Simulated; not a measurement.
# Sr2GaTaO6, r2SCAN +U: a self-consistent calculation at fixed positions

Program: an electronic-structure code (development build), plane waves with its own PAW datasets. The cell matches entry 2100516 of the Crystallography Open Database, at 1.007 times its volume per atom.

## Input

Lengths are in Å, energies in eV and positions fractional. Keys for the starting density, mixing and convergence are left out.

```yaml
crystal:
  lattice:
    - [0.0, 5.588936, 0.0]
    - [5.588936, 0.0, 0.0]
    - [2.794468, 2.794468, -3.957034]
  atoms:
    - { symbol: Sr, position: [0.75, 0.25, 0.5] }
    - { symbol: Sr, position: [0.25, 0.75, 0.5] }
    - { symbol: Ga, position: [0.0, 0.0, 0.0] }
    - { symbol: Ta, position: [0.5, 0.5, 0.0] }
    - { symbol: O, position: [0.2499, 0.2499, 0.5002] }
    - { symbol: O, position: [0.7501, 0.7501, 0.4998] }
    - { symbol: O, position: [0.2327, 0.2671, 0.0] }
    - { symbol: O, position: [0.2671, 0.7673, 0.0] }
    - { symbol: O, position: [0.7673, 0.7329, 0.0] }
    - { symbol: O, position: [0.7329, 0.2327, 0.0] }
kpoints:
  mp_grid: { grid: [4, 4, 5], shift: [0.0, 0.0, 0.0] }
magnetization:
  spin_polarized: false
scf:
  occupations: { method: methfessel_paxton, width: 0.0334 }
  lower_state_search: "off"
hamiltonian:
  pseudopotentials: { kind: paw }
  xc: r2scan
  hubbard:
    projectors: all-electron-ortho-atomic
    sites: [{ species: Ta, l: d, u_eff: 4.38 }]
basis:
  ecutwfc: 500
```

## Result

- Free energy: -24266.6842 eV per cell, -2426.6684 eV per atom (its zero depends on the PAW datasets)
- Energy extrapolated to zero smearing: -24266.6842 eV per cell
- Valence electrons: 82
- k-points at the start of the run: 42
- Spin: not polarised

Electrons near each atom are the smooth valence density's integral over a sphere (radii in Å: Sr 1.40, Ga 1.40, Ta 1.40, O 0.95). The spheres may overlap, only waves up to 11 Å⁻¹ are summed, and the values aren't ionic charges.

| Atom | Electrons |
|---|---|
| Sr 1 | 8.02 |
| Sr 2 | 8.02 |
| Ga 3 | 12.87 |
| Ta 4 | 11.86 |
| O 5 | 5.81 |
| O 6 | 5.81 |
| O 7 | 5.81 |
| O 8 | 5.81 |
| O 9 | 5.81 |
| O 10 | 5.81 |

Eigenvalues of the Hubbard occupation matrices (for one spin):

- Ta 4 5d: 0.25 0.26 0.26 0.34 0.34

Long-wave Fourier components of the smooth valence density, as the integral over the cell of the density times exp(-iG·r), in electrons:

| h k l | d, Å | Re | Im |
|---|---|---|---|
| 0 1 0 | 4.565 | 1.61 | 0.00 |
| 0 1 1 | 4.565 | 1.61 | 0.00 |
| 1 0 0 | 4.565 | 1.61 | 0.00 |
| 1 0 1 | 4.565 | 1.61 | 0.00 |
| 0 0 1 | 3.957 | 16.6 | 0.00 |
| 1 1 1 | 3.952 | 16.3 | 0.00 |
| 1 -1 0 | 3.952 | 16.3 | 0.00 |
| 1 1 0 | 2.796 | 14.0 | 0.00 |
| 1 1 2 | 2.796 | 14.0 | 0.00 |
| 1 -1 1 | 2.796 | 14.0 | 0.00 |
| 1 -1 -1 | 2.796 | 14.0 | 0.00 |
| 0 2 1 | 2.795 | 14.6 | 0.00 |
| 2 0 1 | 2.795 | 14.6 | 0.00 |
| 0 1 2 | 2.386 | 3.17 | 0.00 |

This state isn't known to be the ground state.
